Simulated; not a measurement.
# YB12, PBEsol: a self-consistent calculation at fixed positions

Program: an electronic-structure code (development build), plane waves with its own PAW datasets. The cell matches entry 2310102 of the Crystallography Open Database, at 1.025 times its volume per atom.

## Input

Lengths are in Å, energies in eV and positions fractional. Keys for the starting density, mixing and convergence are left out.

```yaml
crystal:
  lattice:
    - [0.0, 3.781338, 3.781338]
    - [3.781338, 0.0, 3.781338]
    - [3.781338, 3.781338, 0.0]
  atoms:
    - { symbol: "Y", position: [0.0, 0.0, 0.0] }
    - { symbol: B, position: [0.8412, 0.5, 0.5] }
    - { symbol: B, position: [0.8412, 0.5, 0.1588] }
    - { symbol: B, position: [0.5, 0.8412, 0.1588] }
    - { symbol: B, position: [0.5, 0.8412, 0.5] }
    - { symbol: B, position: [0.1588, 0.5, 0.5] }
    - { symbol: B, position: [0.5, 0.1588, 0.5] }
    - { symbol: B, position: [0.5, 0.1588, 0.8412] }
    - { symbol: B, position: [0.1588, 0.5, 0.8412] }
    - { symbol: B, position: [0.1588, 0.8412, 0.5] }
    - { symbol: B, position: [0.5, 0.5, 0.8412] }
    - { symbol: B, position: [0.5, 0.5, 0.1588] }
    - { symbol: B, position: [0.8412, 0.1588, 0.5] }
kpoints:
  mp_grid: { grid: [4, 4, 4], shift: [0.0, 0.0, 0.0] }
magnetization:
  spin_polarized: false
scf:
  occupations: { method: fermi_dirac }
  lower_state_search: "off"
hamiltonian:
  pseudopotentials: { kind: paw }
  xc: pbesol
basis:
  ecutwfc: 420
```

## Result

- Free energy: -5630.1562 eV per cell, -433.0889 eV per atom (its zero depends on the PAW datasets)
- Energy extrapolated to zero smearing: -5630.1059 eV per cell
- Valence electrons: 47
- k-points at the start of the run: 8
- Spin: not polarised

Electrons near each atom are the smooth valence density's integral over a sphere (radii in Å: Y 1.40, B 1.15). The spheres may overlap, only waves up to 11 Å⁻¹ are summed, and the values aren't ionic charges.

| Atom | Electrons |
|---|---|
| Y 1 | 9.04 |
| B 2 | 3.34 |
| B 3 | 3.34 |
| B 4 | 3.34 |
| B 5 | 3.34 |
| B 6 | 3.34 |
| B 7 | 3.34 |
| B 8 | 3.34 |
| B 9 | 3.34 |
| B 10 | 3.34 |
| B 11 | 3.34 |
| B 12 | 3.34 |
| B 13 | 3.34 |

Long-wave Fourier components of the smooth valence density, as its integral over the cell times exp(-iG·r), in electrons:

| h k l | d, Å | Re | Im |
|---|---|---|---|
| 1 1 1 | 4.366 | 1.72 | 0.00 |
| 0 0 1 | 4.366 | 1.72 | 0.00 |
| 0 1 0 | 4.366 | 1.72 | 0.00 |
| 1 0 0 | 4.366 | 1.72 | 0.00 |
| 0 1 1 | 3.781 | 5.88 | 0.00 |
| 1 0 1 | 3.781 | 5.88 | 0.00 |
| 1 1 0 | 3.781 | 5.88 | 0.00 |
| 1 1 2 | 2.674 | 0.89 | 0.00 |
| 1 2 1 | 2.674 | 0.89 | 0.00 |
| 1 -1 0 | 2.674 | 0.89 | 0.00 |
| 2 1 1 | 2.674 | 0.89 | 0.00 |
| 0 1 -1 | 2.674 | 0.89 | 0.00 |
| 1 0 -1 | 2.674 | 0.89 | 0.00 |
| 0 1 2 | 2.280 | 5.88 | 0.00 |

This state isn't known to be the ground state.
